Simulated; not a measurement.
# Hg8I4O4, a composed functional: a self-consistent calculation at fixed positions

Program: an electronic-structure code (development build), plane waves with its own PAW datasets. The cell is strained, with displaced atoms. It was generated, and needn't be a real material.

## Input

Lengths are in Å, energies in eV and positions fractional. Keys for the starting density, mixing and convergence are left out.

```yaml
crystal:
  lattice:
    - [0.006998, 7.092874, 0.012093]
    - [8.732205, -3.537614, -0.009253]
    - [1.34088, -0.010018, -6.64799]
  atoms:
    - { symbol: Hg, position: [0.737344, 0.837933, 0.791335] }
    - { symbol: Hg, position: [0.944636, 0.148577, 0.716081] }
    - { symbol: Hg, position: [0.220409, 0.137215, 0.23233] }
    - { symbol: Hg, position: [0.106837, 0.89275, 0.289557] }
    - { symbol: Hg, position: [0.341291, 0.472862, 0.788201] }
    - { symbol: Hg, position: [0.873234, 0.507678, 0.702395] }
    - { symbol: Hg, position: [0.640425, 0.518242, 0.247685] }
    - { symbol: Hg, position: [0.162939, 0.517388, 0.304613] }
    - { symbol: I, position: [0.440181, 0.210204, 0.689073] }
    - { symbol: I, position: [0.208981, 0.780244, 0.822252] }
    - { symbol: I, position: [0.568554, 0.772515, 0.30414] }
    - { symbol: I, position: [0.777326, 0.221696, 0.167274] }
    - { symbol: O, position: [0.652301, 0.618719, 0.850965] }
    - { symbol: O, position: [0.05064, 0.39468, 0.689753] }
    - { symbol: O, position: [0.334997, 0.404621, 0.153133] }
    - { symbol: O, position: [0.949123, 0.620313, 0.36292] }
kpoints:
  mp_grid: { grid: [3, 2, 3], shift: [0.5, 0.0, 0.5] }
magnetization:
  spin_polarized: false
scf:
  occupations: { method: cold, width: 0.0725 }
  lower_state_search: "off"
hamiltonian:
  pseudopotentials: { kind: paw }
  xc: { exchange: { slater: 0.73, b88: 0.27 }, correlation: pbe }
basis:
  ecutwfc: 420
```

## Result

- Free energy: -139988.6043 eV per cell, -8749.2878 eV per atom (its zero depends on the PAW datasets)
- Energy extrapolated to zero smearing: -139988.6043 eV per cell
- Valence electrons: 252
- k-points at the start of the run: 10
- Spin: not polarised

Electrons near each atom are the smooth valence density's integral over a sphere (radii in Å: Hg 1.40, I 1.40, O 0.95). The spheres may overlap, only waves up to 11 Å⁻¹ are summed, and the values aren't ionic charges.

| Atom | Electrons |
|---|---|
| Hg 1 | 18.78 |
| Hg 2 | 18.55 |
| Hg 3 | 19.04 |
| Hg 4 | 19.03 |
| Hg 5 | 18.57 |
| Hg 6 | 18.66 |
| Hg 7 | 18.52 |
| Hg 8 | 18.49 |
| I 9 | 14.99 |
| I 10 | 15.00 |
| I 11 | 15.05 |
| I 12 | 14.98 |
| O 13 | 5.57 |
| O 14 | 5.65 |
| O 15 | 5.46 |
| O 16 | 5.48 |

Long-wave Fourier components of the smooth valence density, as the integral over the cell of the density times exp(-iG·r), in electrons:

| h k l | d, Å | Re | Im |
|---|---|---|---|
| 0 1 0 | 8.563 | -32.4 | 1.62 |
| 0 0 1 | 6.647 | -4.07 | 0.61 |
| 1 0 0 | 6.559 | 16.8 | -7.57 |
| 1 -1 0 | 6.547 | 24.5 | 1.98 |
| 0 1 1 | 5.841 | 8.61 | -4.07 |
| 1 -1 -1 | 4.860 | 25.6 | 11.4 |
| 1 0 1 | 4.848 | -28.4 | 6.96 |
| 0 1 -1 | 4.810 | -0.04 | 3.68 |
| 1 0 -1 | 4.508 | 4.47 | -2.38 |
| 1 -1 1 | 4.491 | -10.6 | 1.72 |
| 1 1 0 | 4.453 | 2.39 | -7.92 |
| 1 -2 0 | 4.441 | 9.17 | -7.73 |
| 0 2 0 | 4.281 | 6.48 | -7.25 |
| 1 -2 -1 | 3.992 | 5.31 | -0.44 |

This state isn't known to be the ground state.
